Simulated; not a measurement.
# Sb2Cu2O6, r2SCAN: a self-consistent calculation at fixed positions

Program: an electronic-structure code (development build), plane waves with its own PAW datasets. The cell is a known structure type with other elements put in, at an estimated volume. It was generated, and needn't be a real material.

## Input

Lengths are in Å, energies in eV and positions fractional. Keys for the starting density, mixing and convergence are left out.

```yaml
crystal:
  lattice:
    - [5.43258825, 0.0, 0.0]
    - [-2.71629462, 4.70476108, 0.0]
    - [-2.71629462, 1.56825007, 4.49653532]
  atoms:
    - { symbol: Sb, position: [0.0, 0.0, 0.0] }
    - { symbol: Sb, position: [0.5, 0.5, 0.5] }
    - { symbol: Cu, position: [0.2205, 0.7795, 0.6615] }
    - { symbol: Cu, position: [0.7205, 0.2795, 0.1615] }
    - { symbol: O, position: [0.3974, 0.067, 0.8548] }
    - { symbol: O, position: [0.933, 0.4756, 0.8548] }
    - { symbol: O, position: [0.5244, 0.6026, 0.8548] }
    - { symbol: O, position: [0.433, 0.1026, 0.3548] }
    - { symbol: O, position: [0.0244, 0.567, 0.3548] }
    - { symbol: O, position: [0.8974, 0.9756, 0.3548] }
kpoints:
  mp_grid: { grid: [4, 4, 4], shift: [0.0, 0.0, 0.5] }
magnetization:
  spin_polarized: false
scf:
  occupations: { method: gaussian, width: 0.0843 }
  lower_state_search: "off"
hamiltonian:
  pseudopotentials: { kind: paw }
  xc: r2scan
basis:
  ecutwfc: 500
```

## Result

- Free energy: -29664.7273 eV per cell, -2966.4727 eV per atom (its zero depends on the PAW datasets)
- Energy extrapolated to zero smearing: -29664.7193 eV per cell
- Valence electrons: 104
- k-points at the start of the run: 10
- Spin: not polarised

Electrons near each atom are the smooth valence density's integral over a sphere (radii in Å: Sb 1.40, Cu 1.40, O 0.95). The spheres may overlap, only waves up to 11 Å⁻¹ are summed, and the values aren't ionic charges.

| Atom | Electrons |
|---|---|
| Sb 1 | 12.88 |
| Sb 2 | 12.88 |
| Cu 3 | 19.47 |
| Cu 4 | 19.47 |
| O 5 | 5.67 |
| O 6 | 5.67 |
| O 7 | 5.67 |
| O 8 | 5.67 |
| O 9 | 5.67 |
| O 10 | 5.67 |

Long-wave Fourier components of the smooth valence density, as its integral over the cell times exp(-iG·r), in electrons:

| h k l | d, Å | Re | Im |
|---|---|---|---|
| 0 1 1 | 3.859 | -14.4 | -18.1 |
| 1 0 -1 | 3.859 | -14.4 | 18.1 |
| 1 -1 0 | 3.859 | -14.4 | -18.1 |
| 0 1 -1 | 2.741 | 32.3 | -12.8 |
| 1 0 1 | 2.741 | 32.3 | 12.8 |
| 1 -1 -2 | 2.741 | 32.3 | -12.8 |
| 1 1 0 | 2.716 | 34.3 | 0.00 |
| 1 -2 -1 | 2.716 | 34.3 | 0.00 |
| 2 -1 -1 | 2.716 | 34.3 | 0.00 |
| 1 1 1 | 2.325 | 8.53 | -6.55 |
| 1 -2 -2 | 2.325 | -8.53 | -6.55 |
| 2 -1 0 | 2.325 | -8.53 | 6.55 |
| 2 -1 -2 | 2.325 | 8.53 | 6.55 |
| 1 1 -1 | 2.325 | -8.53 | -6.55 |

This state isn't known to be the ground state.
